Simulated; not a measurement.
# Be2Li2P2, r2SCANh: a self-consistent calculation at fixed positions

Program: an electronic-structure code (development build), plane waves with its own PAW datasets. The cell is strained, with displaced atoms. It was generated, and needn't be a real material.

## Input

Lengths are in Å, energies in eV and positions fractional. Keys for the starting density, mixing and convergence are left out.

```yaml
crystal:
  lattice:
    - [3.546314, 0.039199, -0.085351]
    - [0.039199, 3.694401, 0.073162]
    - [-0.142338, 0.122011, 6.147646]
  atoms:
    - { symbol: Be, position: [0.970907, 0.013152, 0.994849] }
    - { symbol: Be, position: [0.527437, 0.50425, 0.024925] }
    - { symbol: Li, position: [0.489777, 0.995876, 0.661148] }
    - { symbol: Li, position: [0.99303, 0.499964, 0.33968] }
    - { symbol: P, position: [0.449681, 0.001602, 0.210406] }
    - { symbol: P, position: [0.018573, 0.506688, 0.774762] }
kpoints:
  mp_grid: { grid: [4, 3, 2], shift: [0, 0, 0] }
magnetization:
  spin_polarized: false
scf:
  occupations: { method: fermi_dirac }
hamiltonian:
  pseudopotentials: { kind: paw }
  xc: r2scanh
basis:
  ecutwfc: 500
```

## Result

The hybrid ran on the mesh above. Its free energy and density were then corrected to a 5×5×3 mesh, by adding the change that an r2SCAN run showed between the two meshes.

- Free energy: -2118.5947 eV per cell, -353.0991 eV per atom (its zero depends on the PAW datasets)
- Valence electrons: 20
- k-points at the start of the run: 14
- Spin: not polarised

Electrons near each atom are the smooth valence density's integral over a sphere (radii in Å: Be 1.31, Li 1.40, P 1.39). The spheres may overlap, only waves up to 11 Å⁻¹ are summed, and the values aren't ionic charges.

| Atom | Electrons |
|---|---|
| Be 1 | 2.19 |
| Be 2 | 2.14 |
| Li 3 | 2.73 |
| Li 4 | 2.73 |
| P 5 | 4.82 |
| P 6 | 4.68 |

Long-wave Fourier components of the smooth valence density, as the integral over the cell of the density times exp(-iG·r), in electrons:

| h k l | d, Å | Re | Im |
|---|---|---|---|
| 0 0 1 | 6.139 | 1.85 | -0.06 |
| 0 1 0 | 3.692 | 0.02 | 0.10 |
| 1 0 0 | 3.543 | 0.09 | -0.82 |
| 0 1 1 | 3.222 | 0.06 | -0.96 |
| 1 0 -1 | 3.134 | 0.05 | -0.81 |
| 0 1 -1 | 3.108 | 0.35 | 0.57 |
| 0 0 2 | 3.069 | -4.04 | -0.47 |
| 1 0 1 | 3.007 | -0.32 | 0.51 |
| 1 1 0 | 2.586 | -5.10 | -0.47 |
| 1 -1 0 | 2.527 | -4.92 | -0.40 |
| 0 1 2 | 2.409 | 0.08 | -3.75 |
| 1 -1 -1 | 2.389 | 2.25 | 0.12 |
| 1 1 -1 | 2.389 | 2.22 | 0.10 |
| 1 1 1 | 2.378 | 1.50 | -0.03 |

This state isn't known to be the ground state.
